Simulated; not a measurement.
# C4OH10, r2SCAN: a self-consistent calculation at fixed positions

Program: an electronic-structure code (development build), plane waves with its own PAW datasets. The system is an isolated atom, molecule or cluster in a periodic box.

## Input

Lengths are in Å, energies in eV and positions fractional. Keys for the starting density, mixing and convergence are left out.

```yaml
crystal:
  lattice:
    - [13.823033, 0.0, 0.0]
    - [0.0, 12.736104, 0.0]
    - [0.0, 0.0, 12.579083]
  atoms:
    - { symbol: C, position: [0.628632569, 0.573223888, 0.474493025] }
    - { symbol: C, position: [0.52978707, 0.541929237, 0.427272783] }
    - { symbol: O, position: [0.452741447, 0.581435318, 0.493773822] }
    - { symbol: C, position: [0.446112748, 0.51406595, 0.586451188] }
    - { symbol: C, position: [0.392927761, 0.414965786, 0.558343839] }
    - { symbol: H, position: [0.620794677, 0.651705545, 0.507842466] }
    - { symbol: H, position: [0.648692188, 0.519962141, 0.533651563] }
    - { symbol: H, position: [0.679092543, 0.576596585, 0.4122007] }
    - { symbol: H, position: [0.527883971, 0.458875392, 0.422877718] }
    - { symbol: H, position: [0.520433315, 0.575716868, 0.352642095] }
    - { symbol: H, position: [0.517858394, 0.4960823, 0.614884756] }
    - { symbol: H, position: [0.405746997, 0.553239381, 0.647357905] }
    - { symbol: H, position: [0.320907457, 0.415371359, 0.589227639] }
    - { symbol: H, position: [0.389487601, 0.404270827, 0.472131823] }
    - { symbol: H, position: [0.429781023, 0.348294455, 0.59061694] }
kpoints:
  mp_grid: { grid: [1, 1, 1], shift: [0.0, 0.0, 0.0] }
magnetization:
  spin_polarized: false
scf:
  occupations: { method: fermi_dirac }
  lower_state_search: "off"
hamiltonian:
  pseudopotentials: { kind: paw }
  xc: r2scan
basis:
  ecutwfc: 500
```

## Result

- Free energy: -1735.4250 eV per cell, -115.6950 eV per atom (its zero depends on the PAW datasets)
- Energy extrapolated to zero smearing: -1735.4250 eV per cell
- Valence electrons: 32
- k-points at the start of the run: 1
- Spin: not polarised

Electrons near each atom are the smooth valence density's integral over a sphere (radii in Å: C 1.06, O 0.95, H 0.66). The spheres may overlap, only waves up to 11 Å⁻¹ are summed, and the values aren't ionic charges.

| Atom | Electrons |
|---|---|
| C 1 | 4.73 |
| C 2 | 4.81 |
| O 3 | 5.93 |
| C 4 | 4.80 |
| C 5 | 4.73 |
| H 6 | 0.88 |
| H 7 | 0.94 |
| H 8 | 0.93 |
| H 9 | 0.94 |
| H 10 | 0.96 |
| H 11 | 0.92 |
| H 12 | 0.92 |
| H 13 | 0.91 |
| H 14 | 0.87 |
| H 15 | 0.91 |

Long-wave Fourier components of the smooth valence density, as its integral over the cell times exp(-iG·r), in electrons:

| h k l | d, Å | Re | Im |
|---|---|---|---|
| 1 0 0 | 13.823 | -26.4 | -1.71 |
| 0 1 0 | 12.736 | -27.9 | 4.11 |
| 0 0 1 | 12.579 | -28.3 | 1.61 |
| 1 1 0 | 9.367 | 19.5 | -2.29 |
| 1 -1 0 | 9.367 | 26.7 | 5.04 |
| 1 0 1 | 9.303 | 26.8 | 0.09 |
| 1 0 -1 | 9.303 | 19.8 | 2.45 |
| 0 1 1 | 8.950 | 26.6 | -5.21 |
| 0 1 -1 | 8.950 | 22.5 | -2.51 |
| 1 1 1 | 7.513 | -21.6 | 3.22 |
| 1 1 -1 | 7.513 | -12.4 | 1.60 |
| 1 -1 1 | 7.513 | -25.0 | -3.25 |
| 1 -1 -1 | 7.513 | -22.1 | -5.59 |
| 2 0 0 | 6.912 | 13.8 | 4.07 |

This state isn't known to be the ground state.
